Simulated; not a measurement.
# Al2HgS4, r2SCANh: a self-consistent calculation at fixed positions

Program: an electronic-structure code (development build), plane waves with its own PAW datasets. The cell is strained, with displaced atoms. It was generated, and needn't be a real material.

## Input

Lengths are in Å, energies in eV and positions fractional. Keys for the starting density, mixing and convergence are left out.

```yaml
crystal:
  lattice:
    - [-0.004655, 5.516236, 0.037681]
    - [5.432766, -0.004655, 0.040712]
    - [2.675999, 2.720567, -5.26961]
  atoms:
    - { symbol: Al, position: [0.508654, 0.512918, 0.993152] }
    - { symbol: Hg, position: [0.006244, 0.000413, 0.99827] }
    - { symbol: Al, position: [0.74317, 0.250084, 0.501211] }
    - { symbol: S, position: [0.404518, 0.431598, 0.722833] }
    - { symbol: S, position: [0.5894, 0.124018, 0.271458] }
    - { symbol: S, position: [0.87764, 0.857733, 0.723954] }
    - { symbol: S, position: [0.138834, 0.600497, 0.280367] }
kpoints:
  mp_grid: { grid: [2, 2, 2], shift: [0, 0, 0] }
magnetization:
  spin_polarized: false
scf:
  occupations: { method: fermi_dirac, width: 0.0549 }
hamiltonian:
  pseudopotentials: { kind: paw }
  xc: r2scanh
basis:
  ecutwfc: 500
```

## Result

The hybrid ran on the mesh above. Its free energy and density were then corrected to a 4×4×4 mesh, by adding the change that an r2SCAN run showed between the two meshes.

- Free energy: -18537.0098 eV per cell, -2648.1443 eV per atom (its zero depends on the PAW datasets)
- Valence electrons: 50
- k-points at the start of the run: 8
- Spin: not polarised

Electrons near each atom are the smooth valence density's integral over a sphere (radii in Å: Al 1.40, Hg 1.40, S 1.32). The spheres may overlap, only waves up to 11 Å⁻¹ are summed, and the values aren't ionic charges.

| Atom | Electrons |
|---|---|
| Al 1 | 2.33 |
| Hg 2 | 18.58 |
| Al 3 | 2.17 |
| S 4 | 5.41 |
| S 5 | 5.41 |
| S 6 | 5.42 |
| S 7 | 5.39 |

Long-wave Fourier components of the smooth valence density, as the integral over the cell of the density times exp(-iG·r), in electrons:

| h k l | d, Å | Re | Im |
|---|---|---|---|
| 0 0 1 | 5.308 | 13.8 | 0.25 |
| 1 0 0 | 4.922 | 13.5 | 0.40 |
| 1 0 1 | 4.868 | 13.5 | -1.16 |
| 0 1 0 | 4.865 | 13.2 | -0.23 |
| 0 1 1 | 4.807 | 13.3 | 0.39 |
| 1 -1 0 | 3.874 | 14.9 | -0.31 |
| 1 1 1 | 3.867 | 15.1 | -0.28 |
| 1 1 0 | 3.155 | 14.4 | 10.5 |
| 1 -1 1 | 3.131 | 13.8 | 10.8 |
| 1 -1 -1 | 3.128 | 14.0 | -11.7 |
| 1 1 2 | 3.096 | 13.4 | -11.0 |
| 1 0 -1 | 2.997 | 13.1 | -0.98 |
| 0 1 -1 | 2.985 | 13.6 | 0.49 |
| 1 0 2 | 2.960 | 13.2 | 0.34 |

This state isn't known to be the ground state.
